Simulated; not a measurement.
# Ge6U2, PBE: a self-consistent calculation at fixed positions

Program: an electronic-structure code (development build), plane waves with its own PAW datasets. The cell matches entry 1538061 of the Crystallography Open Database, at 1.050 times its volume per atom.

## Input

Lengths are in Å, energies in eV and positions fractional. Keys for the starting density, mixing and convergence are left out.

```yaml
crystal:
  lattice:
    - [4.2744831, 0.0, 0.0]
    - [0.0, 4.2744831, 0.0]
    - [0.0, 0.0, 8.54896619]
  atoms:
    - { symbol: Ge, position: [0.0, 0.5, 0.25], spin: 0.0 }
    - { symbol: Ge, position: [0.0, 0.5, 0.75], spin: 0.0 }
    - { symbol: Ge, position: [0.5, 0.0, 0.25], spin: 0.0 }
    - { symbol: Ge, position: [0.5, 0.0, 0.75], spin: 0.0 }
    - { symbol: Ge, position: [0.5, 0.5, 0.0], spin: 0.0 }
    - { symbol: Ge, position: [0.5, 0.5, 0.5], spin: 0.0 }
    - { symbol: U, position: [0.0, 0.0, 0.0], spin: 2.0 }
    - { symbol: U, position: [0.0, 0.0, 0.5], spin: -2.0 }
kpoints:
  mp_grid: { grid: [4, 4, 2], shift: [0.0, 0.0, 0.0] }
magnetization:
  spin_polarized: true
scf:
  occupations: { method: fermi_dirac }
hamiltonian:
  pseudopotentials: { kind: paw }
  xc: pbe
basis:
  ecutwfc: 420
```

## Result

- Free energy: -53953.6189 eV per cell, -6744.2024 eV per atom (its zero depends on the PAW datasets)
- Energy extrapolated to zero smearing: -53953.4562 eV per cell
- Valence electrons: 112
- k-points at the start of the run: 12
- Spin: collinear
- Total spin moment of the cell: about 0.0 μB

Electrons near each atom are the smooth valence density's integral over a sphere (radii in Å: Ge 1.40, U 1.40). The spheres may overlap, only waves up to 11 Å⁻¹ are summed, and the values aren't ionic charges. The spin moments are the program's own, from other spheres that don't overlap.

| Atom | Electrons | Spin moment, μB |
|---|---|---|
| Ge 1 | 12.99 | 0.00 |
| Ge 2 | 12.99 | 0.00 |
| Ge 3 | 12.99 | 0.00 |
| Ge 4 | 12.99 | 0.00 |
| Ge 5 | 12.99 | -0.01 |
| Ge 6 | 12.99 | 0.01 |
| U 7 | 11.00 | 1.19 |
| U 8 | 11.00 | -1.19 |

Long-wave Fourier components of the smooth valence density, as the integral over the cell of the density times exp(-iG·r), in electrons:

| h k l | d, Å | Re | Im |
|---|---|---|---|
| 0 1 0 | 4.274 | -5.58 | 0.00 |
| 1 0 0 | 4.274 | -5.58 | 0.00 |
| 0 0 2 | 4.274 | -5.58 | 0.00 |
| 1 1 0 | 3.022 | -8.55 | 0.00 |
| 1 -1 0 | 3.022 | -8.55 | 0.00 |
| 0 1 2 | 3.022 | -8.55 | 0.00 |
| 0 1 -2 | 3.022 | -8.55 | 0.00 |
| 1 0 2 | 3.022 | -8.55 | 0.00 |
| 1 0 -2 | 3.022 | -8.55 | 0.00 |
| 1 1 2 | 2.468 | 58.5 | 0.00 |
| 1 1 -2 | 2.468 | 58.5 | 0.00 |
| 1 -1 2 | 2.468 | 58.5 | 0.00 |
| 1 -1 -2 | 2.468 | 58.5 | 0.00 |
| 0 2 0 | 2.137 | 51.0 | 0.00 |

This state isn't known to be the ground state. An open f shell has many self-consistent states, and a run often ends in a higher one.
